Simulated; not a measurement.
# Ca2Os4, PBE0: a self-consistent calculation at fixed positions

Program: an electronic-structure code (development build), plane waves with its own PAW datasets. The cell is a known structure type with other elements put in, then strained and with its atoms displaced. It was generated, and needn't be a real material.

## Input

Lengths are in Å, energies in eV and positions fractional. Keys for the starting density, mixing and convergence are left out.

```yaml
crystal:
  lattice:
    - [0.074179, 3.782406, 3.791164]
    - [3.689796, 0.072899, 3.792444]
    - [3.760195, 3.854085, 0.0025]
  atoms:
    - { symbol: Ca, position: [0.005193, 0.997377, 0.942696] }
    - { symbol: Ca, position: [0.26469, 0.283136, 0.276129] }
    - { symbol: Os, position: [0.607115, 0.608777, 0.695586] }
    - { symbol: Os, position: [0.159489, 0.623079, 0.607642] }
    - { symbol: Os, position: [0.561428, 0.667717, 0.16036] }
    - { symbol: Os, position: [0.609505, 0.131098, 0.600075] }
kpoints:
  mp_grid: { grid: [3, 3, 3], shift: [0, 0, 0] }
magnetization:
  spin_polarized: false
scf:
  occupations: { method: fermi_dirac }
hamiltonian:
  pseudopotentials: { kind: paw }
  xc: pbe0
basis:
  ecutwfc: 420
```

## Result

The hybrid ran on the mesh above. Its free energy and density were then corrected to a 4×4×4 mesh, by adding the change that a PBE run showed between the two meshes.

- Free energy: -49164.8602 eV per cell, -8194.1434 eV per atom (its zero depends on the PAW datasets)
- Valence electrons: 84
- k-points at the start of the run: 14
- Spin: not polarised

Electrons near each atom are the smooth valence density's integral over a sphere (radii in Å: Ca 1.40, Os 1.40). The spheres may overlap, only waves up to 11 Å⁻¹ are summed, and the values aren't ionic charges.

| Atom | Electrons |
|---|---|
| Ca 1 | 8.76 |
| Ca 2 | 8.80 |
| Os 3 | 15.07 |
| Os 4 | 15.28 |
| Os 5 | 15.19 |
| Os 6 | 15.07 |

Long-wave Fourier components of the smooth valence density, as its integral over the cell times exp(-iG·r), in electrons:

| h k l | d, Å | Re | Im |
|---|---|---|---|
| 1 1 1 | 4.391 | -4.64 | -10.2 |
| 0 0 1 | 4.387 | -11.2 | 11.2 |
| 0 1 0 | 4.277 | -9.83 | 10.5 |
| 1 0 0 | 4.275 | -16.7 | 2.00 |
| 1 1 0 | 3.791 | 5.74 | 1.92 |
| 1 0 1 | 3.780 | -1.73 | 4.54 |
| 0 1 1 | 3.686 | 1.51 | 4.22 |
| 1 1 2 | 2.691 | 9.43 | 10.9 |
| 2 1 1 | 2.677 | 8.68 | 7.27 |
| 0 1 -1 | 2.676 | 8.84 | 3.23 |
| 1 2 1 | 2.644 | 8.00 | -5.00 |
| 1 0 -1 | 2.641 | 10.2 | 0.12 |
| 1 -1 0 | 2.589 | 8.27 | 5.92 |
| 2 1 2 | 2.300 | 4.37 | -14.4 |

This state isn't known to be the ground state.
